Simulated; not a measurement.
# Bi2K6, PBEsol: a self-consistent calculation at fixed positions

Program: an electronic-structure code (development build), plane waves with its own PAW datasets. The cell is a slab in vacuum. It was generated, and needn't be a real material.

## Input

Lengths are in Å, energies in eV and positions fractional. Keys for the starting density, mixing and convergence are left out.

```yaml
crystal:
  lattice:
    - [6.361792, 0.0, 0.0]
    - [3.125342, 5.365424, 0.0]
    - [0.0, 0.0, 19.750059]
  atoms:
    - { symbol: Bi, position: [0.308532, 0.438167, 0.329119] }
    - { symbol: Bi, position: [0.664331, 0.695283, 0.050267] }
    - { symbol: K, position: [0.078201, 0.002454, 0.335413] }
    - { symbol: K, position: [0.99427, 0.045689, 0.053107] }
    - { symbol: K, position: [0.388146, 0.345153, 0.504536] }
    - { symbol: K, position: [0.645779, 0.710689, 0.232422] }
    - { symbol: K, position: [0.337836, 0.387034, 0.136165] }
    - { symbol: K, position: [0.708415, 0.694564, 0.423513] }
kpoints:
  mp_grid: { grid: [4, 4, 1], shift: [0.5, 0.0, 0.0] }
magnetization:
  spin_polarized: false
scf:
  occupations: { method: fermi_dirac, width: 0.0373 }
  lower_state_search: "off"
hamiltonian:
  pseudopotentials: { kind: paw }
  xc: pbesol
basis:
  ecutwfc: 420
```

## Result

- Free energy: -33580.8531 eV per cell, -4197.6066 eV per atom (its zero depends on the PAW datasets)
- Energy extrapolated to zero smearing: -33580.8204 eV per cell
- Valence electrons: 84
- k-points at the start of the run: 8
- Spin: not polarised

Electrons near each atom are the smooth valence density's integral over a sphere (radii in Å: Bi 1.40, K 1.40). The spheres may overlap, only waves up to 11 Å⁻¹ are summed, and the values aren't ionic charges.

| Atom | Electrons |
|---|---|
| Bi 1 | 12.89 |
| Bi 2 | 12.82 |
| K 3 | 7.87 |
| K 4 | 7.82 |
| K 5 | 7.81 |
| K 6 | 7.82 |
| K 7 | 7.81 |
| K 8 | 7.81 |

Long-wave Fourier components of the smooth valence density, as the integral over the cell of the density times exp(-iG·r), in electrons:

| h k l | d, Å | Re | Im |
|---|---|---|---|
| 0 0 1 | 19.750 | 1.08 | -47.3 |
| 0 0 2 | 9.875 | 10.0 | 2.15 |
| 0 0 3 | 6.583 | 15.1 | -20.4 |
| 1 0 0 | 5.497 | -12.8 | -2.23 |
| 1 1 0 | 5.447 | -7.10 | 2.05 |
| 0 1 0 | 5.365 | -15.1 | 7.87 |
| 1 0 1 | 5.296 | -1.56 | 18.4 |
| 1 0 -1 | 5.296 | 8.91 | 6.54 |
| 1 1 1 | 5.251 | 2.66 | -11.1 |
| 1 1 -1 | 5.251 | -1.29 | -17.0 |
| 0 1 1 | 5.178 | 11.8 | 18.4 |
| 0 1 -1 | 5.178 | 1.27 | -0.79 |
| 0 0 4 | 4.938 | 0.38 | -23.8 |
| 1 0 2 | 4.803 | 6.20 | 14.8 |

This state isn't known to be the ground state.
